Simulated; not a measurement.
# N2C8Ni3Cu2, PBE: a self-consistent calculation at fixed positions

Program: an electronic-structure code (development build), plane waves with its own PAW datasets. The cell is a crystal's, with a point defect. It was generated, and needn't be a real material.

## Input

Lengths are in Å, energies in eV and positions fractional. Keys for the starting density, mixing and convergence are left out.

```yaml
crystal:
  lattice:
    - [0.15192, 5.752656, 0.047239]
    - [6.008944, -2.720309, -0.051161]
    - [-1.693459, 2.773916, -7.129635]
  atoms:
    - { symbol: "N", position: [0.861569, 0.84707, 0.118833] }
    - { symbol: "N", position: [0.117658, 0.144788, 0.873339] }
    - { symbol: C, position: [0.850873, 0.002494, 0.294765] }
    - { symbol: C, position: [0.142069, 0.997026, 0.699535] }
    - { symbol: C, position: [0.760216, 0.644161, 0.121398] }
    - { symbol: C, position: [0.256902, 0.359107, 0.864753] }
    - { symbol: C, position: [0.737881, 0.915595, 0.023558] }
    - { symbol: C, position: [0.881654, 0.090268, 0.984264] }
    - { symbol: C, position: [0.244938, 0.10208, 0.985986] }
    - { symbol: C, position: [0.129856, 0.907282, 0.009238] }
    - { symbol: Ni, position: [0.132461, 0.613676, 0.324826] }
    - { symbol: Cu, position: [0.229992, 0.47518, 0.515934] }
    - { symbol: Cu, position: [0.761849, 0.514313, 0.494595] }
    - { symbol: Ni, position: [0.436928, 0.263308, 0.341564] }
    - { symbol: Ni, position: [0.551134, 0.759877, 0.673988] }
kpoints:
  mp_grid: { grid: [4, 3, 3], shift: [0.5, 0.0, 0.5] }
magnetization:
  spin_polarized: false
scf:
  occupations: { method: fermi_dirac }
  lower_state_search: "off"
hamiltonian:
  pseudopotentials: { kind: paw }
  xc: pbe
total_charge: 2
basis:
  ecutwfc: 420
```

## Result

- Free energy: -33508.7471 eV per cell, -2233.9165 eV per atom (its zero depends on the PAW datasets)
- Energy extrapolated to zero smearing: -33508.3699 eV per cell
- Valence electrons: 132
- k-points at the start of the run: 18
- Spin: not polarised

Electrons near each atom are the smooth valence density's integral over a sphere (radii in Å: N 1.02, C 1.06, Ni 1.38, Cu 1.40). The spheres may overlap, only waves up to 11 Å⁻¹ are summed, and the values aren't ionic charges.

| Atom | Electrons |
|---|---|
| N 1 | 6.11 |
| N 2 | 6.15 |
| C 3 | 3.56 |
| C 4 | 3.65 |
| C 5 | 4.04 |
| C 6 | 3.72 |
| C 7 | 4.67 |
| C 8 | 4.97 |
| C 9 | 4.51 |
| C 10 | 4.53 |
| Ni 11 | 17.14 |
| Cu 12 | 18.50 |
| Cu 13 | 18.52 |
| Ni 14 | 17.16 |
| Ni 15 | 16.90 |

Long-wave Fourier components of the smooth valence density, as its integral over the cell times exp(-iG·r), in electrons:

| h k l | d, Å | Re | Im |
|---|---|---|---|
| 0 0 1 | 7.160 | -36.9 | -12.8 |
| 0 1 0 | 5.909 | -28.6 | 9.56 |
| 0 1 -1 | 5.196 | 58.5 | -14.0 |
| 1 0 0 | 5.145 | -1.83 | -12.6 |
| 1 -1 1 | 4.920 | -11.5 | 12.2 |
| 1 0 1 | 4.761 | 9.73 | -3.49 |
| 1 -1 0 | 4.659 | 17.5 | 3.50 |
| 0 1 1 | 4.108 | 37.2 | 9.03 |
| 1 0 -1 | 3.768 | 17.1 | 15.8 |
| 1 -1 2 | 3.638 | 25.2 | -13.2 |
| 0 0 2 | 3.580 | 14.7 | 11.0 |
| 0 1 -2 | 3.441 | -46.1 | 0.56 |
| 1 1 0 | 3.395 | -16.2 | 14.3 |
| 1 0 2 | 3.343 | 32.5 | 13.1 |

This state isn't known to be the ground state.
